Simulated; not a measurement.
# Cs4Ge2As4, a composed functional: a self-consistent calculation at fixed positions

Program: an electronic-structure code (development build), plane waves with its own PAW datasets. The cell is a known structure type with other elements put in, at an estimated volume, with no exact symmetry. It was generated, and needn't be a real material.

## Input

Lengths are in Å, energies in eV and positions fractional. Keys for the starting density, mixing and convergence are left out.

```yaml
crystal:
  lattice:
    - [-0.03942484, 0.00861689, 6.79693623]
    - [7.09964006, -3.7877973, 3.35212217]
    - [7.11742476, 3.74678103, -3.43522985]
  atoms:
    - { symbol: Cs, position: [0.346315, 0.010739, 0.698731] }
    - { symbol: Cs, position: [0.661327, 0.997573, 0.313474] }
    - { symbol: Cs, position: [0.155435, 0.702602, 0.018678] }
    - { symbol: Cs, position: [0.834626, 0.312233, 0.982077] }
    - { symbol: Ge, position: [0.252334, 0.514573, 0.49029] }
    - { symbol: Ge, position: [0.75814, 0.504107, 0.497979] }
    - { symbol: As, position: [0.336469, 0.773749, 0.42783] }
    - { symbol: As, position: [0.671477, 0.236261, 0.566916] }
    - { symbol: As, position: [0.15437, 0.431906, 0.779906] }
    - { symbol: As, position: [0.831824, 0.572038, 0.233539] }
kpoints:
  mp_grid: { grid: [4, 3, 3], shift: [0.5, 0.0, 0.5] }
magnetization:
  spin_polarized: false
scf:
  occupations: { method: fermi_dirac, width: 0.0202 }
  lower_state_search: "off"
hamiltonian:
  pseudopotentials: { kind: paw }
  xc: { exchange: pbe, correlation: lyp }
basis:
  ecutwfc: 420
```

## Result

- Free energy: -50683.1814 eV per cell, -5068.3181 eV per atom (its zero depends on the PAW datasets)
- Energy extrapolated to zero smearing: -50683.1814 eV per cell
- Valence electrons: 124
- k-points at the start of the run: 18
- Spin: not polarised

Electrons near each atom are the smooth valence density's integral over a sphere (radii in Å: Cs 1.40, Ge 1.40, As 1.40). The spheres may overlap, only waves up to 11 Å⁻¹ are summed, and the values aren't ionic charges.

| Atom | Electrons |
|---|---|
| Cs 1 | 6.71 |
| Cs 2 | 6.70 |
| Cs 3 | 6.70 |
| Cs 4 | 6.71 |
| Ge 5 | 12.84 |
| Ge 6 | 12.95 |
| As 7 | 14.07 |
| As 8 | 14.05 |
| As 9 | 13.99 |
| As 10 | 14.07 |

Long-wave Fourier components of the smooth valence density, as its integral over the cell times exp(-iG·r), in electrons:

| h k l | d, Å | Re | Im |
|---|---|---|---|
| 0 1 1 | 7.108 | 34.9 | -0.71 |
| 0 1 0 | 6.679 | -38.0 | 1.54 |
| 0 0 1 | 6.647 | -37.5 | -1.34 |
| 1 0 -1 | 6.160 | 2.19 | -2.55 |
| 1 1 0 | 6.104 | -0.20 | -1.69 |
| 1 0 0 | 5.056 | 1.12 | 1.23 |
| 1 1 -1 | 5.043 | -2.92 | 1.79 |
| 1 -1 -1 | 4.144 | 24.8 | 1.13 |
| 1 0 -2 | 4.122 | -26.1 | -0.14 |
| 1 2 0 | 4.104 | 24.2 | 0.16 |
| 1 1 1 | 4.096 | -23.2 | 0.14 |
| 0 2 1 | 4.023 | -24.8 | 2.73 |
| 0 1 2 | 4.002 | -23.0 | -1.83 |
| 1 -1 -2 | 3.909 | 2.75 | 1.49 |

This state isn't known to be the ground state.
